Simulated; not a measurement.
# Y3Ag3Sb3, PBE: a self-consistent calculation at fixed positions

Program: an electronic-structure code (development build), plane waves with its own PAW datasets. The cell is a known structure type with other elements put in, then strained and with its atoms displaced. It was generated, and needn't be a real material.

## Input

Lengths are in Å, energies in eV and positions fractional. Keys for the starting density, mixing and convergence are left out.

```yaml
crystal:
  lattice:
    - [7.320799, 0.014748, 0.002491]
    - [-3.647627, 6.338873, 0.00408]
    - [0.001472, 0.003633, 4.328357]
  atoms:
    - { symbol: "Y", position: [0.411092, 0.001154, 0.991787] }
    - { symbol: "Y", position: [0.597325, 0.58607, 0.997038] }
    - { symbol: "Y", position: [0.988909, 0.390079, 0.004393] }
    - { symbol: Ag, position: [0.729087, 0.978721, 0.487064] }
    - { symbol: Ag, position: [0.233791, 0.253254, 0.516042] }
    - { symbol: Ag, position: [0.995733, 0.755921, 0.513892] }
    - { symbol: Sb, position: [0.67645, 0.335117, 0.532741] }
    - { symbol: Sb, position: [0.341473, 0.684174, 0.501154] }
    - { symbol: Sb, position: [0.02306, 0.007672, 0.030028] }
kpoints:
  mp_grid: { grid: [3, 3, 4], shift: [0.5, 0.5, 0.5] }
magnetization:
  spin_polarized: false
scf:
  occupations: { method: fermi_dirac }
  lower_state_search: "off"
hamiltonian:
  pseudopotentials: { kind: paw }
  xc: pbe
basis:
  ecutwfc: 420
```

## Result

- Free energy: -53775.8883 eV per cell, -5975.0987 eV per atom (its zero depends on the PAW datasets)
- Energy extrapolated to zero smearing: -53775.7721 eV per cell
- Valence electrons: 135
- k-points at the start of the run: 18
- Spin: not polarised

Electrons near each atom are the smooth valence density's integral over a sphere (radii in Å: Y 1.40, Ag 1.40, Sb 1.40). The spheres may overlap, only waves up to 11 Å⁻¹ are summed, and the values aren't ionic charges.

| Atom | Electrons |
|---|---|
| Y 1 | 8.99 |
| Y 2 | 8.91 |
| Y 3 | 8.95 |
| Ag 4 | 18.20 |
| Ag 5 | 18.17 |
| Ag 6 | 18.17 |
| Sb 7 | 13.35 |
| Sb 8 | 13.36 |
| Sb 9 | 13.37 |

Long-wave Fourier components of the smooth valence density, as its integral over the cell times exp(-iG·r), in electrons:

| h k l | d, Å | Re | Im |
|---|---|---|---|
| 1 0 0 | 6.353 | 10.6 | 0.28 |
| 0 1 0 | 6.346 | 12.8 | 1.20 |
| 1 -1 0 | 6.330 | 10.9 | 0.58 |
| 0 0 1 | 4.328 | -35.3 | 2.25 |
| 1 1 0 | 3.670 | 5.27 | 8.75 |
| 2 -1 0 | 3.660 | 13.3 | -20.3 |
| 1 -2 0 | 3.657 | 6.99 | 15.0 |
| 1 0 1 | 3.579 | 2.56 | -3.33 |
| 0 1 1 | 3.579 | 2.86 | -7.71 |
| 1 0 -1 | 3.575 | 1.46 | 0.43 |
| 1 -1 -1 | 3.573 | -2.12 | -1.39 |
| 0 1 -1 | 3.573 | -0.76 | -0.17 |
| 1 -1 1 | 3.573 | 5.86 | -4.59 |
| 2 0 0 | 3.176 | -3.15 | -6.43 |

This state isn't known to be the ground state.
